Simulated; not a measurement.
# Ni2Cu4O8, a composed functional: a self-consistent calculation at fixed positions

Program: an electronic-structure code (development build), plane waves with its own PAW datasets. The cell is a known structure type with other elements put in, at an estimated volume. It was generated, and needn't be a real material.

## Input

Lengths are in Å, energies in eV and positions fractional. Keys for the starting density, mixing and convergence are left out.

```yaml
crystal:
  lattice:
    - [0.0, 4.115501, 4.115501]
    - [4.115501, 0.0, 4.115501]
    - [4.115501, 4.115501, 0.0]
  atoms:
    - { symbol: Ni, position: [0.125, 0.125, 0.125], spin: 2.0 }
    - { symbol: Ni, position: [0.875, 0.875, 0.875], spin: -2.0 }
    - { symbol: Cu, position: [0.5, 0.5, 0.5], spin: 1.0 }
    - { symbol: Cu, position: [0.0, 0.5, 0.5], spin: -1.0 }
    - { symbol: Cu, position: [0.5, 0.5, 0.0], spin: 1.0 }
    - { symbol: Cu, position: [0.5, 0.0, 0.5], spin: -1.0 }
    - { symbol: O, position: [0.2669, 0.2669, 0.2669], spin: 0.0 }
    - { symbol: O, position: [0.3007, 0.7331, 0.7331], spin: 0.0 }
    - { symbol: O, position: [0.2669, 0.2669, 0.6993], spin: 0.0 }
    - { symbol: O, position: [0.7331, 0.3007, 0.7331], spin: 0.0 }
    - { symbol: O, position: [0.6993, 0.2669, 0.2669], spin: 0.0 }
    - { symbol: O, position: [0.7331, 0.7331, 0.7331], spin: 0.0 }
    - { symbol: O, position: [0.2669, 0.6993, 0.2669], spin: 0.0 }
    - { symbol: O, position: [0.7331, 0.7331, 0.3007], spin: 0.0 }
kpoints:
  mp_grid: { grid: [4, 4, 4], shift: [0.0, 0.0, 0.0] }
magnetization:
  spin_polarized: true
scf:
  occupations: { method: methfessel_paxton, width: 0.0234 }
hamiltonian:
  pseudopotentials: { kind: paw }
  xc: { exchange: { slater: 0.65, b88: 0.35 }, correlation: lyp }
basis:
  ecutwfc: 420
```

## Result

- Free energy: -42241.9450 eV per cell, -3017.2818 eV per atom (its zero depends on the PAW datasets)
- Energy extrapolated to zero smearing: -42241.9450 eV per cell
- Valence electrons: 160
- k-points at the start of the run: 18
- Spin: collinear
- Total spin moment of the cell: about 0.2 μB

Electrons near each atom are the smooth valence density's integral over a sphere (radii in Å: Ni 1.38, Cu 1.40, O 0.95). The spheres may overlap, only waves up to 11 Å⁻¹ are summed, and the values aren't ionic charges. The spin moments are the program's own, from other spheres that don't overlap.

| Atom | Electrons | Spin moment, μB |
|---|---|---|
| Ni 1 | 17.50 | 1.30 |
| Ni 2 | 17.50 | -1.30 |
| Cu 3 | 19.80 | 0.03 |
| Cu 4 | 19.80 | 0.03 |
| Cu 5 | 19.80 | 0.03 |
| Cu 6 | 19.80 | 0.03 |
| O 7 | 5.62 | 0.18 |
| O 8 | 5.62 | -0.15 |
| O 9 | 5.62 | 0.18 |
| O 10 | 5.62 | -0.15 |
| O 11 | 5.62 | 0.18 |
| O 12 | 5.62 | -0.15 |
| O 13 | 5.62 | 0.18 |
| O 14 | 5.62 | -0.15 |

Long-wave Fourier components of the smooth valence density, as its integral over the cell times exp(-iG·r), in electrons:

| h k l | d, Å | Re | Im |
|---|---|---|---|
| 0 0 1 | 4.752 | -17.9 | 0.00 |
| 0 1 0 | 4.752 | -17.9 | 0.00 |
| 1 0 0 | 4.752 | -17.9 | 0.00 |
| 1 1 1 | 4.752 | 17.9 | 0.00 |
| 0 1 -1 | 2.910 | 28.0 | 0.00 |
| 1 0 -1 | 2.910 | 28.0 | 0.00 |
| 1 1 2 | 2.910 | -28.0 | 0.00 |
| 1 2 1 | 2.910 | -28.0 | 0.00 |
| 1 -1 0 | 2.910 | 28.0 | 0.00 |
| 2 1 1 | 2.910 | -28.0 | 0.00 |
| 0 1 2 | 2.482 | -41.7 | 0.00 |
| 0 2 1 | 2.482 | -41.7 | 0.00 |
| 1 0 2 | 2.482 | -41.7 | 0.00 |
| 1 1 -1 | 2.482 | 41.7 | 0.00 |

This state isn't known to be the ground state.
